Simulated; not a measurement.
# Sr2Cu3O4Sn2, r2SCAN: a self-consistent calculation at fixed positions

Program: an electronic-structure code (development build), plane waves with its own PAW datasets. The cell is a known structure type with other elements put in, then strained and with its atoms displaced. It was generated, and needn't be a real material.

## Input

Lengths are in Å, energies in eV and positions fractional. Keys for the starting density, mixing and convergence are left out.

```yaml
crystal:
  lattice:
    - [-0.007534, 5.428892, -0.014503]
    - [5.455863, -0.007534, -0.052299]
    - [2.787554, 2.728258, -6.777782]
  atoms:
    - { symbol: Sr, position: [0.353092, 0.391942, 0.2791] }
    - { symbol: Sr, position: [0.604567, 0.697598, 0.75016] }
    - { symbol: Cu, position: [0.489826, 0.986736, 0.994849] }
    - { symbol: Cu, position: [0.004853, 0.50238, 0.997774] }
    - { symbol: Cu, position: [0.971692, 0.026279, 0.986375] }
    - { symbol: O, position: [0.265076, 0.230117, 0.003175] }
    - { symbol: O, position: [0.237682, 0.772631, 0.003436] }
    - { symbol: O, position: [0.740596, 0.755633, 0.97792] }
    - { symbol: O, position: [0.754949, 0.288013, 0.982083] }
    - { symbol: Sn, position: [0.765238, 0.307594, 0.474751] }
    - { symbol: Sn, position: [0.270991, 0.764453, 0.472924] }
kpoints:
  mp_grid: { grid: [4, 4, 3], shift: [0.5, 0.5, 0.0] }
magnetization:
  spin_polarized: false
scf:
  occupations: { method: gaussian, width: 0.0201 }
  lower_state_search: "off"
hamiltonian:
  pseudopotentials: { kind: paw }
  xc: r2scan
basis:
  ecutwfc: 500
```

## Result

- Free energy: -41352.4294 eV per cell, -3759.3118 eV per atom (its zero depends on the PAW datasets)
- Energy extrapolated to zero smearing: -41352.4285 eV per cell
- Valence electrons: 129
- k-points at the start of the run: 24
- Spin: not polarised

Electrons near each atom are the smooth valence density's integral over a sphere (radii in Å: Sr 1.40, Cu 1.40, O 0.95, Sn 1.40). The spheres may overlap, only waves up to 11 Å⁻¹ are summed, and the values aren't ionic charges.

| Atom | Electrons |
|---|---|
| Sr 1 | 8.18 |
| Sr 2 | 8.20 |
| Cu 3 | 19.77 |
| Cu 4 | 19.10 |
| Cu 5 | 19.10 |
| O 6 | 5.68 |
| O 7 | 5.77 |
| O 8 | 5.75 |
| O 9 | 5.69 |
| Sn 10 | 12.21 |
| Sn 11 | 12.18 |

Long-wave Fourier components of the smooth valence density, as its integral over the cell times exp(-iG·r), in electrons:

| h k l | d, Å | Re | Im |
|---|---|---|---|
| 0 0 1 | 6.743 | 50.4 | -0.36 |
| 0 1 1 | 5.091 | 9.96 | 4.45 |
| 1 0 1 | 5.045 | 5.68 | 2.06 |
| 1 0 0 | 5.027 | 6.09 | 0.13 |
| 0 1 0 | 5.024 | 6.14 | 1.95 |
| 1 -1 0 | 3.853 | -25.1 | 5.71 |
| 1 1 1 | 3.843 | -23.2 | -2.35 |
| 0 1 2 | 3.502 | 19.4 | -1.86 |
| 1 0 2 | 3.472 | 20.2 | 2.40 |
| 1 0 -1 | 3.454 | 24.9 | 2.01 |
| 0 1 -1 | 3.437 | 26.5 | -4.97 |
| 0 0 2 | 3.372 | 70.9 | 13.7 |
| 1 1 2 | 3.364 | 2.75 | -2.41 |
| 1 -1 -1 | 3.360 | 2.75 | 1.78 |

This state isn't known to be the ground state.
